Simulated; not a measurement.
# O2LaAg3, a composed functional: a self-consistent calculation at fixed positions

Program: an electronic-structure code (development build), plane waves with its own PAW datasets. The cell is a known structure type with other elements put in, then strained and with its atoms displaced. It was generated, and needn't be a real material.

## Input

Lengths are in Å, energies in eV and positions fractional. Keys for the starting density, mixing and convergence are left out.

```yaml
crystal:
  lattice:
    - [2.700988, 4.553653, -0.060381]
    - [-2.561852, 4.473322, 0.068652]
    - [-0.104827, 0.00388, 4.245904]
  atoms:
    - { symbol: O, position: [0.323652, 0.360571, 0.982707] }
    - { symbol: O, position: [0.64604, 0.680082, 0.988918] }
    - { symbol: La, position: [0.008043, 0.998563, 0.98355] }
    - { symbol: Ag, position: [0.497083, 0.520684, 0.512891] }
    - { symbol: Ag, position: [0.500263, 0.991182, 0.514355] }
    - { symbol: Ag, position: [0.016718, 0.488533, 0.506535] }
kpoints:
  mp_grid: { grid: [2, 2, 3], shift: [0, 0, 0] }
magnetization:
  spin_polarized: false
scf:
  occupations: { method: fermi_dirac }
hamiltonian:
  pseudopotentials: { kind: paw }
  xc:
    exchange: hjs_pbesol
    correlation: pbesol
    exx: { coeff: 0.207, omega: 0.272 }
basis:
  ecutwfc: 420
```

## Result

The hybrid ran on the mesh above. Its free energy and density were then corrected to a 4×4×4 mesh, by adding the change that a PBEsol run showed between the two meshes.

- Free energy: -29926.4106 eV per cell, -4987.7351 eV per atom (its zero depends on the PAW datasets)
- Valence electrons: 80
- k-points at the start of the run: 8
- Spin: not polarised

Electrons near each atom are the smooth valence density's integral over a sphere (radii in Å: O 0.95, La 1.40, Ag 1.40). The spheres may overlap, only waves up to 11 Å⁻¹ are summed, and the values aren't ionic charges.

| Atom | Electrons |
|---|---|
| O 1 | 5.43 |
| O 2 | 5.43 |
| La 3 | 7.96 |
| Ag 4 | 18.22 |
| Ag 5 | 18.23 |
| Ag 6 | 18.18 |

Long-wave Fourier components of the smooth valence density, as its integral over the cell times exp(-iG·r), in electrons:

| h k l | d, Å | Re | Im |
|---|---|---|---|
| 1 0 0 | 4.604 | -14.9 | -2.82 |
| 1 1 0 | 4.512 | -13.8 | -2.21 |
| 0 1 0 | 4.482 | -14.7 | 2.56 |
| 0 0 1 | 4.242 | -29.1 | 4.78 |
| 1 0 -1 | 3.186 | 12.2 | 2.59 |
| 0 1 1 | 3.150 | 12.1 | -1.19 |
| 1 1 1 | 3.095 | 13.1 | 1.11 |
| 1 1 -1 | 3.086 | 13.0 | 2.24 |
| 1 0 1 | 3.057 | 12.2 | -0.73 |
| 0 1 -1 | 3.016 | 11.7 | -0.33 |
| 2 1 0 | 2.646 | -0.16 | 3.43 |
| 1 -1 0 | 2.628 | -0.42 | 5.91 |
| 1 2 0 | 2.577 | -0.11 | 0.55 |
| 2 0 0 | 2.302 | 29.0 | -2.53 |

This state isn't known to be the ground state.
